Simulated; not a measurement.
# Ni4Sb4, a composed functional: a self-consistent calculation at fixed positions

Program: an electronic-structure code (development build), plane waves with its own PAW datasets. The cell is a known structure type with other elements put in, at an estimated volume. It was generated, and needn't be a real material.

## Input

Lengths are in Å, energies in eV and positions fractional. Keys for the starting density, mixing and convergence are left out.

```yaml
crystal:
  lattice:
    - [6.412301, 0.0, 0.0]
    - [0.0, 5.937806, 0.0]
    - [0.0, 0.0, 3.782717]
  atoms:
    - { symbol: Ni, position: [0.19, 0.005, 0.25] }
    - { symbol: Ni, position: [0.81, 0.995, 0.75] }
    - { symbol: Ni, position: [0.69, 0.495, 0.75] }
    - { symbol: Ni, position: [0.31, 0.505, 0.25] }
    - { symbol: Sb, position: [0.583, 0.188, 0.25] }
    - { symbol: Sb, position: [0.417, 0.812, 0.75] }
    - { symbol: Sb, position: [0.083, 0.312, 0.75] }
    - { symbol: Sb, position: [0.917, 0.688, 0.25] }
kpoints:
  mp_grid: { grid: [3, 3, 5], shift: [0.0, 0.5, 0.0] }
magnetization:
  spin_polarized: false
scf:
  occupations: { method: fermi_dirac, width: 0.055 }
  lower_state_search: "off"
hamiltonian:
  pseudopotentials: { kind: paw }
  xc: { exchange: { b88: 0.18, slater: 0.82 }, correlation: pbesol }
basis:
  ecutwfc: 420
```

## Result

- Free energy: -48382.8910 eV per cell, -6047.8614 eV per atom (its zero depends on the PAW datasets)
- Energy extrapolated to zero smearing: -48382.8794 eV per cell
- Valence electrons: 132
- k-points at the start of the run: 12
- Spin: not polarised

Electrons near each atom are the smooth valence density's integral over a sphere (radii in Å: Ni 1.38, Sb 1.40). The spheres may overlap, only waves up to 11 Å⁻¹ are summed, and the values aren't ionic charges.

| Atom | Electrons |
|---|---|
| Ni 1 | 17.66 |
| Ni 2 | 17.66 |
| Ni 3 | 17.66 |
| Ni 4 | 17.66 |
| Sb 5 | 13.18 |
| Sb 6 | 13.18 |
| Sb 7 | 13.18 |
| Sb 8 | 13.18 |

Long-wave Fourier components of the smooth valence density, as its integral over the cell times exp(-iG·r), in electrons:

| h k l | d, Å | Re | Im |
|---|---|---|---|
| 1 1 0 | 4.357 | 8.11 | 0.00 |
| 1 -1 0 | 4.357 | 8.11 | 0.00 |
| 1 0 1 | 3.258 | -33.8 | 0.00 |
| 1 0 -1 | 3.258 | 33.8 | 0.00 |
| 2 0 0 | 3.206 | -22.2 | 0.00 |
| 0 2 0 | 2.969 | 29.2 | 0.00 |
| 1 1 1 | 2.856 | 26.6 | 0.00 |
| 1 1 -1 | 2.856 | -26.6 | 0.00 |
| 1 -1 1 | 2.856 | -26.6 | 0.00 |
| 1 -1 -1 | 2.856 | 26.6 | 0.00 |
| 2 1 0 | 2.821 | -27.9 | 0.00 |
| 2 -1 0 | 2.821 | 27.9 | 0.00 |
| 1 2 0 | 2.694 | 8.35 | 0.00 |
| 1 -2 0 | 2.694 | -8.35 | 0.00 |

This state isn't known to be the ground state.
